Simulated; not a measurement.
# BiAgCs2Br6, a composed functional: a self-consistent calculation at fixed positions

Program: an electronic-structure code (development build), plane waves with its own PAW datasets. The cell is strained, with displaced atoms. It was generated, and needn't be a real material.

## Input

Lengths are in Å, energies in eV and positions fractional. Keys for the starting density, mixing and convergence are left out.

```yaml
crystal:
  lattice:
    - [0.000784, 5.480027, 5.391913]
    - [5.463981, -0.003435, 5.396132]
    - [5.435637, 5.455902, 0.024909]
  atoms:
    - { symbol: Bi, position: [0.990389, 0.017838, 0.999929] }
    - { symbol: Ag, position: [0.507829, 0.502908, 0.487708] }
    - { symbol: Cs, position: [0.221609, 0.263151, 0.280518] }
    - { symbol: Cs, position: [0.745782, 0.756947, 0.76035] }
    - { symbol: Br, position: [0.265204, 0.725988, 0.253393] }
    - { symbol: Br, position: [0.259189, 0.737176, 0.749464] }
    - { symbol: Br, position: [0.745851, 0.265125, 0.741849] }
    - { symbol: Br, position: [0.763602, 0.235011, 0.242745] }
    - { symbol: Br, position: [0.247297, 0.260616, 0.760926] }
    - { symbol: Br, position: [0.727324, 0.747953, 0.271131] }
kpoints:
  mp_grid: { grid: [2, 2, 2], shift: [0, 0, 0] }
magnetization:
  spin_polarized: false
scf:
  occupations: { method: fermi_dirac, width: 0.0862 }
hamiltonian:
  pseudopotentials: { kind: paw }
  xc:
    exchange: pbe
    correlation: pbe
    exx: { coeff: 0.243, omega: 0.12 }
basis:
  ecutwfc: 420
```

## Result

The hybrid ran on the mesh above. Its free energy and density were then corrected to a 3×3×3 mesh, by adding the change that a PBE run showed between the two meshes.

- Free energy: -48066.0940 eV per cell, -4806.6094 eV per atom (its zero depends on the PAW datasets)
- Valence electrons: 94
- k-points at the start of the run: 8
- Spin: not polarised

Electrons near each atom are the smooth valence density's integral over a sphere (radii in Å: Bi 1.40, Ag 1.40, Cs 1.40, Br 1.40). The spheres may overlap, only waves up to 11 Å⁻¹ are summed, and the values aren't ionic charges.

| Atom | Electrons |
|---|---|
| Bi 1 | 12.72 |
| Ag 2 | 18.11 |
| Cs 3 | 6.69 |
| Cs 4 | 6.68 |
| Br 5 | 6.16 |
| Br 6 | 6.15 |
| Br 7 | 6.16 |
| Br 8 | 6.22 |
| Br 9 | 6.16 |
| Br 10 | 6.19 |

Long-wave Fourier components of the smooth valence density, as its integral over the cell times exp(-iG·r), in electrons:

| h k l | d, Å | Re | Im |
|---|---|---|---|
| 0 1 0 | 6.287 | -6.78 | -0.91 |
| 1 1 1 | 6.282 | -4.89 | -0.66 |
| 1 0 0 | 6.281 | -4.88 | 1.54 |
| 0 0 1 | 6.244 | -5.96 | -1.14 |
| 1 0 1 | 5.470 | 26.8 | 0.98 |
| 0 1 1 | 5.449 | 26.9 | -0.11 |
| 1 1 0 | 5.381 | 26.8 | -2.67 |
| 1 -1 0 | 3.870 | 24.8 | 5.42 |
| 1 1 2 | 3.851 | 24.5 | -3.08 |
| 2 1 1 | 3.843 | 24.9 | -0.67 |
| 1 2 1 | 3.839 | 24.6 | -3.18 |
| 0 1 -1 | 3.829 | 24.7 | -2.11 |
| 1 0 -1 | 3.819 | 24.5 | -0.37 |
| 2 0 1 | 3.299 | -5.09 | 1.18 |

This state isn't known to be the ground state.
